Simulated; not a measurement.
# Sr2BMgO6, a composed functional: a self-consistent calculation at fixed positions

Program: an electronic-structure code (development build), plane waves with its own PAW datasets. The cell is a known structure type with other elements put in, at an estimated volume. It was generated, and needn't be a real material.

## Input

Lengths are in Å, energies in eV and positions fractional. Keys for the starting density, mixing and convergence are left out.

```yaml
crystal:
  lattice:
    - [0.000362, 5.447611, 0.0]
    - [5.44814, 0.0, 0.0]
    - [2.722377, 2.723179, -3.875276]
  atoms:
    - { symbol: Sr, position: [0.2477, 0.7505, 0.5028] }
    - { symbol: Sr, position: [0.7523, 0.2495, 0.4972] }
    - { symbol: B, position: [0.0, 0.0, 0.0] }
    - { symbol: Mg, position: [0.5, 0.5, 0.0] }
    - { symbol: O, position: [0.25133, 0.23293, 0.51034] }
    - { symbol: O, position: [0.74867, 0.76707, 0.48966] }
    - { symbol: O, position: [0.20984, 0.26875, 0.009] }
    - { symbol: O, position: [0.79016, 0.73125, 0.991] }
    - { symbol: O, position: [0.27428, 0.78411, 0.98446] }
    - { symbol: O, position: [0.72572, 0.21589, 0.01554] }
kpoints:
  mp_grid: { grid: [4, 4, 5], shift: [0.5, 0.5, 0.0] }
magnetization:
  spin_polarized: false
scf:
  occupations: { method: fermi_dirac }
  lower_state_search: "off"
hamiltonian:
  pseudopotentials: { kind: paw }
  xc:
    exchange: { pbe: { weight: 1.0, kappa: 0.726, mu: 0.2226 } }
    correlation: pbe
basis:
  ecutwfc: 420
```

## Result

- Free energy: -12574.2009 eV per cell, -1257.4201 eV per atom (its zero depends on the PAW datasets)
- Energy extrapolated to zero smearing: -12574.0234 eV per cell
- Valence electrons: 69
- k-points at the start of the run: 40
- Spin: not polarised

Electrons near each atom are the smooth valence density's integral over a sphere (radii in Å: Sr 1.40, B 1.15, Mg 1.40, O 0.95). The spheres may overlap, only waves up to 11 Å⁻¹ are summed, and the values aren't ionic charges.

| Atom | Electrons |
|---|---|
| Sr 1 | 8.08 |
| Sr 2 | 8.08 |
| B 3 | 2.42 |
| Mg 4 | 10.36 |
| O 5 | 5.55 |
| O 6 | 5.55 |
| O 7 | 5.56 |
| O 8 | 5.56 |
| O 9 | 5.55 |
| O 10 | 5.55 |

Long-wave Fourier components of the smooth valence density, as its integral over the cell times exp(-iG·r), in electrons:

| h k l | d, Å | Re | Im |
|---|---|---|---|
| 0 1 0 | 4.458 | -4.24 | 0.00 |
| 1 0 0 | 4.457 | -5.30 | 0.00 |
| 1 0 1 | 4.457 | -4.12 | 0.00 |
| 0 1 1 | 4.456 | -7.79 | 0.00 |
| 0 0 1 | 3.875 | 7.52 | 0.00 |
| 1 1 1 | 3.852 | 7.19 | 0.00 |
| 1 -1 0 | 3.852 | 6.82 | 0.00 |
| 1 1 0 | 2.733 | 7.15 | 0.00 |
| 1 -1 1 | 2.732 | 7.43 | 0.00 |
| 1 -1 -1 | 2.732 | 6.86 | 0.00 |
| 1 1 2 | 2.732 | 7.49 | 0.00 |
| 0 2 1 | 2.724 | 8.30 | 0.00 |
| 2 0 1 | 2.724 | 8.55 | 0.00 |
| 0 1 -1 | 2.335 | -5.10 | 0.00 |

This state isn't known to be the ground state.
